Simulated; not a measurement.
# S, a composed functional: a self-consistent calculation at fixed positions

Program: an electronic-structure code (development build), plane waves with its own PAW datasets. The system is an isolated atom, molecule or cluster in a periodic box.

## Input

Lengths are in Å, energies in eV and positions fractional. Keys for the starting density, mixing and convergence are left out.

```yaml
crystal:
  lattice:
    - [8.697872, 0.0, 0.0]
    - [0.0, 9.09223, 0.0]
    - [0.0, 0.0, 8.662575]
  atoms:
    - { symbol: S, position: [0.5, 0.5, 0.5], spin: 2.0 }
kpoints:
  mp_grid: { grid: [1, 1, 1], shift: [0, 0, 0] }
magnetization:
  spin_polarized: true
scf:
  occupations: { method: fermi_dirac }
hamiltonian:
  pseudopotentials: { kind: paw }
  xc:
    exchange: hjs_pbesol
    correlation: pbesol
    exx: { coeff: 0.338, omega: 0.165 }
basis:
  ecutwfc: 420
```

## Result

- Free energy: -889.4572 eV per cell, -889.4572 eV per atom (its zero depends on the PAW datasets)
- Energy extrapolated to zero smearing: -889.4572 eV per cell
- Valence electrons: 6
- k-points at the start of the run: 1
- Spin: collinear
- Total spin moment of the cell: about 2.0 μB

Electrons near each atom are the smooth valence density's integral over a sphere (radii in Å: S 1.32). The spheres may overlap, only waves up to 11 Å⁻¹ are summed, and the values aren't ionic charges. The spin moments are the program's own, from other spheres that don't overlap.

| Atom | Electrons | Spin moment, μB |
|---|---|---|
| S 1 | 4.72 | 2.00 |

Long-wave Fourier components of the smooth valence density, as its integral over the cell times exp(-iG·r), in electrons:

| h k l | d, Å | Re | Im |
|---|---|---|---|
| 0 1 0 | 9.092 | -5.40 | 0.00 |
| 1 0 0 | 8.698 | -5.43 | 0.00 |
| 0 0 1 | 8.663 | -5.37 | 0.00 |
| 1 1 0 | 6.285 | 4.89 | 0.00 |
| 1 -1 0 | 6.285 | 4.89 | 0.00 |
| 0 1 1 | 6.272 | 4.73 | 0.00 |
| 0 1 -1 | 6.272 | 4.95 | 0.00 |
| 1 0 1 | 6.138 | 4.87 | 0.00 |
| 1 0 -1 | 6.138 | 4.87 | 0.00 |
| 1 1 1 | 5.087 | -4.29 | 0.00 |
| 1 1 -1 | 5.087 | -4.49 | 0.00 |
| 1 -1 1 | 5.087 | -4.49 | 0.00 |
| 1 -1 -1 | 5.087 | -4.29 | 0.00 |
| 0 2 0 | 4.546 | 3.96 | 0.00 |

This state isn't known to be the ground state.
